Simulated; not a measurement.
# Sm2Yb2O2, r2SCAN: a self-consistent calculation at fixed positions

Program: an electronic-structure code (development build), plane waves with its own PAW datasets. The cell is a known structure type with other elements put in, at an estimated volume. It was generated, and needn't be a real material.

## Input

Lengths are in Å, energies in eV and positions fractional. Keys for the starting density, mixing and convergence are left out.

```yaml
crystal:
  lattice:
    - [3.798049, 0.0, 0.0]
    - [0.0, 3.798049, 0.0]
    - [0.0, 0.0, 8.338307]
  atoms:
    - { symbol: Sm, position: [0.0, 0.5, 0.67] }
    - { symbol: Sm, position: [0.5, 0.0, 0.33] }
    - { symbol: Yb, position: [0.0, 0.5, 0.133] }
    - { symbol: Yb, position: [0.5, 0.0, 0.867] }
    - { symbol: O, position: [0.0, 0.0, 0.0] }
    - { symbol: O, position: [0.5, 0.5, 0.0] }
kpoints:
  mp_grid: { grid: [5, 5, 2], shift: [0.0, 0.0, 0.0] }
magnetization:
  spin_polarized: false
scf:
  occupations: { method: fermi_dirac }
hamiltonian:
  pseudopotentials: { kind: paw }
  xc: r2scan
basis:
  ecutwfc: 500
```

## Result

- Free energy: -45259.1190 eV per cell, -7543.1865 eV per atom (its zero depends on the PAW datasets)
- Energy extrapolated to zero smearing: -45258.9499 eV per cell
- Valence electrons: 92
- k-points at the start of the run: 26 (the crystal's symmetry wasn't imposed)
- Spin: not polarised

Electrons near each atom are the smooth valence density's integral over a sphere (radii in Å: Sm 1.40, Yb 1.40, O 0.95). The spheres may overlap, only waves up to 11 Å⁻¹ are summed, and the values aren't ionic charges.

| Atom | Electrons |
|---|---|
| Sm 1 | 13.80 |
| Sm 2 | 13.80 |
| Yb 3 | 22.48 |
| Yb 4 | 22.48 |
| O 5 | 5.79 |
| O 6 | 5.79 |

Long-wave Fourier components of the smooth valence density, as its integral over the cell times exp(-iG·r), in electrons:

| h k l | d, Å | Re | Im |
|---|---|---|---|
| 0 0 1 | 8.338 | 27.8 | 0.00 |
| 0 0 2 | 4.169 | -5.38 | 0.00 |
| 0 1 1 | 3.456 | 0.01 | 9.34 |
| 0 1 -1 | 3.456 | -0.01 | -9.34 |
| 1 0 1 | 3.456 | 0.01 | -9.34 |
| 1 0 -1 | 3.456 | -0.01 | 9.34 |
| 0 1 2 | 2.808 | 0.00 | 45.1 |
| 0 1 -2 | 2.808 | 0.00 | -45.1 |
| 1 0 2 | 2.808 | 0.00 | -45.1 |
| 1 0 -2 | 2.808 | 0.00 | 45.1 |
| 0 0 3 | 2.779 | -0.13 | 0.00 |
| 1 1 0 | 2.686 | -37.7 | 0.00 |
| 1 -1 0 | 2.686 | -37.7 | 0.03 |
| 1 1 1 | 2.556 | -4.73 | 0.00 |

This state isn't known to be the ground state.
